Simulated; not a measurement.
# Tl4Al2F10, a composed functional: a self-consistent calculation at fixed positions

Program: an electronic-structure code (development build), plane waves with its own PAW datasets. The cell is disordered. It was generated, and needn't be a real material.

## Input

Lengths are in Å, energies in eV and positions fractional. Keys for the starting density, mixing and convergence are left out.

```yaml
crystal:
  lattice:
    - [6.657003, -1.744928, -1.15669]
    - [1.146925, 7.246536, -0.645848]
    - [-0.685965, -0.021417, 7.159351]
  atoms:
    - { symbol: Tl, position: [0.343362, 0.009304, 0.535065] }
    - { symbol: Tl, position: [0.152715, 0.529211, 0.369976] }
    - { symbol: Tl, position: [0.105064, 0.040204, 0.031906] }
    - { symbol: Tl, position: [0.924887, 0.477473, 0.850435] }
    - { symbol: Al, position: [0.619483, 0.114505, 0.006198] }
    - { symbol: Al, position: [0.839096, 0.875766, 0.334149] }
    - { symbol: F, position: [0.614387, 0.751053, 0.745871] }
    - { symbol: F, position: [0.057002, 0.788601, 0.677029] }
    - { symbol: F, position: [0.997094, 0.141463, 0.640262] }
    - { symbol: F, position: [0.439845, 0.394201, 0.836994] }
    - { symbol: F, position: [0.60143, 0.610008, 0.45484] }
    - { symbol: F, position: [0.651873, 0.197441, 0.392322] }
    - { symbol: F, position: [0.433356, 0.828231, 0.191297] }
    - { symbol: F, position: [0.629123, 0.63585, 0.021182] }
    - { symbol: F, position: [0.359895, 0.792389, 0.870898] }
    - { symbol: F, position: [0.719004, 0.438014, 0.24795] }
kpoints:
  mp_grid: { grid: [3, 3, 3], shift: [0.0, 0.0, 0.5] }
magnetization:
  spin_polarized: false
scf:
  occupations: { method: cold, width: 0.0199 }
  lower_state_search: "off"
hamiltonian:
  pseudopotentials: { kind: paw }
  xc: { exchange: { slater: 0.17, rpw86: 0.83 }, correlation: pbe }
basis:
  ecutwfc: 420
```

## Result

- Free energy: -54948.4027 eV per cell, -3434.2752 eV per atom (its zero depends on the PAW datasets)
- Energy extrapolated to zero smearing: -54948.4030 eV per cell
- Valence electrons: 128
- k-points at the start of the run: 14
- Spin: not polarised

Electrons near each atom are the smooth valence density's integral over a sphere (radii in Å: Tl 1.40, Al 1.40, F 0.96). The spheres may overlap, only waves up to 11 Å⁻¹ are summed, and the values aren't ionic charges.

| Atom | Electrons |
|---|---|
| Tl 1 | 11.04 |
| Tl 2 | 11.03 |
| Tl 3 | 11.06 |
| Tl 4 | 11.02 |
| Al 5 | 1.37 |
| Al 6 | 1.30 |
| F 7 | 6.43 |
| F 8 | 6.54 |
| F 9 | 6.56 |
| F 10 | 6.49 |
| F 11 | 6.44 |
| F 12 | 6.51 |
| F 13 | 6.53 |
| F 14 | 6.41 |
| F 15 | 6.45 |
| F 16 | 6.45 |

Long-wave Fourier components of the smooth valence density, as its integral over the cell times exp(-iG·r), in electrons:

| h k l | d, Å | Re | Im |
|---|---|---|---|
| 0 1 0 | 7.277 | -5.27 | 13.9 |
| 0 0 1 | 6.894 | -1.97 | 8.08 |
| 1 0 0 | 6.703 | -5.69 | -4.26 |
| 1 0 -1 | 5.610 | -2.45 | -5.31 |
| 0 1 -1 | 5.368 | 1.77 | 1.08 |
| 1 -1 0 | 5.237 | -4.38 | -7.68 |
| 0 1 1 | 4.706 | -9.31 | 8.80 |
| 1 1 0 | 4.671 | 6.34 | -32.8 |
| 1 1 -1 | 4.467 | 0.23 | -11.1 |
| 1 -1 -1 | 4.420 | 9.14 | -7.83 |
| 1 0 1 | 4.271 | 5.67 | 10.3 |
| 1 -1 1 | 3.959 | 11.3 | 10.1 |
| 0 2 0 | 3.638 | 11.4 | -5.98 |
| 1 0 -2 | 3.463 | 1.74 | 0.68 |

This state isn't known to be the ground state.
